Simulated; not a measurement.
# Hg4Br4S4Cu4, PBE: a self-consistent calculation at fixed positions

Program: an electronic-structure code (development build), plane waves with its own PAW datasets. The cell is a slab in vacuum. It was generated, and needn't be a real material.

## Input

Lengths are in Å, energies in eV and positions fractional. Keys for the starting density, mixing and convergence are left out.

```yaml
crystal:
  lattice:
    - [4.200006, 0.0, 0.0]
    - [-0.164179, 10.081822, 0.0]
    - [0.0, 0.0, 26.17915513]
  atoms:
    - { symbol: Hg, position: [0.452485, 0.240581, 0.44163577] }
    - { symbol: Hg, position: [0.457852, 0.765017, 0.6333192] }
    - { symbol: Br, position: [0.950381, 0.235697, 0.35398477] }
    - { symbol: Br, position: [0.952649, 0.755581, 0.37852909] }
    - { symbol: Hg, position: [0.492062, 0.503834, 0.53939049] }
    - { symbol: Hg, position: [0.507293, 0.003114, 0.53491231] }
    - { symbol: S, position: [0.491135, 0.504099, 0.44770546] }
    - { symbol: S, position: [0.412743, 0.517443, 0.62979997] }
    - { symbol: S, position: [0.489049, 0.993583, 0.62181171] }
    - { symbol: S, position: [0.497337, 0.012479, 0.45708963] }
    - { symbol: Br, position: [0.002399, 0.257312, 0.55257059] }
    - { symbol: Br, position: [0.961711, 0.744014, 0.52063262] }
    - { symbol: Cu, position: [0.965364, 0.552062, 0.42345222] }
    - { symbol: Cu, position: [0.965896, 0.405469, 0.63905004] }
    - { symbol: Cu, position: [0.988993, 0.06329, 0.64601523] }
    - { symbol: Cu, position: [0.991497, 0.898853, 0.43997232] }
kpoints:
  mp_grid: { grid: [4, 2, 1], shift: [0.0, 0.5, 0.0] }
magnetization:
  spin_polarized: false
scf:
  occupations: { method: fermi_dirac }
hamiltonian:
  pseudopotentials: { kind: paw }
  xc: pbe
basis:
  ecutwfc: 420
efield:
  axis: 3
  dipole_correction: true
```

## Result

- Free energy: -96495.3977 eV per cell, -6030.9624 eV per atom (its zero depends on the PAW datasets)
- Energy extrapolated to zero smearing: -96495.3187 eV per cell
- Valence electrons: 208
- k-points at the start of the run: 4
- Spin: not polarised

Electrons near each atom are the smooth valence density's integral over a sphere (radii in Å: Hg 1.40, Br 1.40, S 1.32, Cu 1.40). The spheres may overlap, only waves up to 11 Å⁻¹ are summed, and the values aren't ionic charges.

| Atom | Electrons |
|---|---|
| Hg 1 | 18.51 |
| Hg 2 | 18.60 |
| Br 3 | 5.94 |
| Br 4 | 6.22 |
| Hg 5 | 18.60 |
| Hg 6 | 19.00 |
| S 7 | 5.41 |
| S 8 | 5.40 |
| S 9 | 5.58 |
| S 10 | 5.85 |
| Br 11 | 6.02 |
| Br 12 | 6.06 |
| Cu 13 | 18.59 |
| Cu 14 | 18.30 |
| Cu 15 | 18.31 |
| Cu 16 | 18.61 |

Long-wave Fourier components of the smooth valence density, as its integral over the cell times exp(-iG·r), in electrons:

| h k l | d, Å | Re | Im |
|---|---|---|---|
| 0 0 1 | 26.179 | -171 | 28.3 |
| 0 0 2 | 13.090 | 82.7 | -29.7 |
| 0 1 0 | 10.082 | 2.23 | -0.07 |
| 0 1 1 | 9.408 | -2.04 | 3.28 |
| 0 1 -1 | 9.408 | -0.85 | -4.91 |
| 0 0 3 | 8.726 | 2.50 | -0.46 |
| 0 1 2 | 7.987 | 0.79 | -2.98 |
| 0 1 -2 | 7.987 | 0.15 | 7.01 |
| 0 1 3 | 6.598 | -1.29 | 1.07 |
| 0 1 -3 | 6.598 | -2.41 | -2.90 |
| 0 0 4 | 6.545 | -42.2 | 40.7 |
| 0 1 4 | 5.489 | 5.44 | -0.04 |
| 0 1 -4 | 5.489 | 7.29 | -5.67 |
| 0 0 5 | 5.236 | 32.1 | -59.6 |

This state isn't known to be the ground state.
